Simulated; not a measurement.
# La3NRu, r2SCAN: a self-consistent calculation at fixed positions

Program: an electronic-structure code (development build), plane waves with its own PAW datasets. The cell is a known structure type with other elements put in, then strained and with its atoms displaced. It was generated, and needn't be a real material.

## Input

Lengths are in Å, energies in eV and positions fractional. Keys for the starting density, mixing and convergence are left out.

```yaml
crystal:
  lattice:
    - [5.071643, -0.022891, -0.069672]
    - [-0.022891, 5.084367, 0.020375]
    - [-0.069672, 0.020375, 5.106073]
  atoms:
    - { symbol: La, position: [0.524829, 0.491947, 0.017506] }
    - { symbol: La, position: [0.031732, 0.510948, 0.47288] }
    - { symbol: La, position: [0.480596, 0.045111, 0.521218] }
    - { symbol: "N", position: [0.500712, 0.494951, 0.481005] }
    - { symbol: Ru, position: [0.017794, 0.948738, 0.008838] }
kpoints:
  mp_grid: { grid: [4, 4, 4], shift: [0.5, 0.0, 0.5] }
magnetization:
  spin_polarized: false
scf:
  occupations: { method: fermi_dirac }
  lower_state_search: "off"
hamiltonian:
  pseudopotentials: { kind: paw }
  xc: r2scan
basis:
  ecutwfc: 500
```

## Result

- Free energy: -25071.4734 eV per cell, -5014.2947 eV per atom (its zero depends on the PAW datasets)
- Energy extrapolated to zero smearing: -25071.4058 eV per cell
- Valence electrons: 54
- k-points at the start of the run: 32
- Spin: not polarised

Electrons near each atom are the smooth valence density's integral over a sphere (radii in Å: La 1.40, N 1.02, Ru 1.40). The spheres may overlap, only waves up to 11 Å⁻¹ are summed, and the values aren't ionic charges.

| Atom | Electrons |
|---|---|
| La 1 | 8.27 |
| La 2 | 8.29 |
| La 3 | 8.31 |
| N 4 | 4.94 |
| Ru 5 | 14.78 |

Long-wave Fourier components of the smooth valence density, as its integral over the cell times exp(-iG·r), in electrons:

| h k l | d, Å | Re | Im |
|---|---|---|---|
| 0 0 1 | 5.104 | 1.69 | -2.42 |
| 0 1 0 | 5.084 | 0.60 | 2.21 |
| 1 0 0 | 5.070 | 1.49 | -2.74 |
| 1 0 -1 | 3.647 | 10.2 | 2.36 |
| 0 1 1 | 3.616 | 9.98 | 6.60 |
| 1 -1 0 | 3.606 | 9.29 | -7.36 |
| 0 1 -1 | 3.588 | 9.15 | 2.54 |
| 1 1 0 | 3.574 | 9.93 | 4.16 |
| 1 0 1 | 3.549 | 9.97 | 0.06 |
| 1 -1 -1 | 2.981 | 16.4 | -2.49 |
| 1 1 -1 | 2.947 | 16.8 | 1.06 |
| 1 -1 1 | 2.911 | 15.7 | -4.72 |
| 1 1 1 | 2.909 | 16.8 | -1.39 |
| 0 0 2 | 2.552 | 19.4 | -0.59 |

This state isn't known to be the ground state.
